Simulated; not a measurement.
# InAg2Y, PBE: a self-consistent calculation at fixed positions

Program: an electronic-structure code (development build), plane waves with its own PAW datasets. The cell is a known structure type with other elements put in, then strained and with its atoms displaced. It was generated, and needn't be a real material.

## Input

Lengths are in Å, energies in eV and positions fractional. Keys for the starting density, mixing and convergence are left out.

```yaml
crystal:
  lattice:
    - [-0.046991, 3.611966, 3.63032]
    - [3.52198, -0.031316, 3.614645]
    - [3.429022, 3.503332, 0.061642]
  atoms:
    - { symbol: In, position: [0.985513, 0.030535, 0.969581] }
    - { symbol: Ag, position: [0.269142, 0.238946, 0.249885] }
    - { symbol: Ag, position: [0.762147, 0.770225, 0.729429] }
    - { symbol: "Y", position: [0.486617, 0.474603, 0.516824] }
kpoints:
  mp_grid: { grid: [4, 4, 5], shift: [0.5, 0.0, 0.5] }
magnetization:
  spin_polarized: false
scf:
  occupations: { method: fermi_dirac }
  lower_state_search: "off"
hamiltonian:
  pseudopotentials: { kind: paw }
  xc: pbe
basis:
  ecutwfc: 420
```

## Result

- Free energy: -24629.0004 eV per cell, -6157.2501 eV per atom (its zero depends on the PAW datasets)
- Energy extrapolated to zero smearing: -24628.9782 eV per cell
- Valence electrons: 62
- k-points at the start of the run: 40
- Spin: not polarised

Electrons near each atom are the smooth valence density's integral over a sphere (radii in Å: In 1.40, Ag 1.40, Y 1.40). The spheres may overlap, only waves up to 11 Å⁻¹ are summed, and the values aren't ionic charges.

| Atom | Electrons |
|---|---|
| In 1 | 11.43 |
| Ag 2 | 18.09 |
| Ag 3 | 18.08 |
| Y 4 | 8.83 |

Long-wave Fourier components of the smooth valence density, as the integral over the cell of the density times exp(-iG·r), in electrons:

| h k l | d, Å | Re | Im |
|---|---|---|---|
| 1 0 0 | 4.169 | 1.79 | 0.33 |
| 0 1 0 | 4.146 | 5.36 | -3.04 |
| 1 1 1 | 4.095 | 2.14 | -0.10 |
| 0 0 1 | 4.002 | 0.44 | 2.38 |
| 1 1 0 | 3.591 | -13.3 | 4.25 |
| 1 0 1 | 3.571 | -13.6 | 3.21 |
| 0 1 1 | 3.497 | -13.2 | -0.68 |
| 2 1 1 | 2.560 | 32.3 | -1.45 |
| 1 -1 0 | 2.550 | 32.1 | -0.05 |
| 1 2 1 | 2.522 | 31.8 | -1.41 |
| 0 1 -1 | 2.505 | 31.0 | -3.28 |
| 1 0 -1 | 2.488 | 31.4 | -3.35 |
| 1 1 2 | 2.450 | 31.0 | 1.88 |
| 2 0 1 | 2.185 | 3.60 | 1.47 |

This state isn't known to be the ground state.
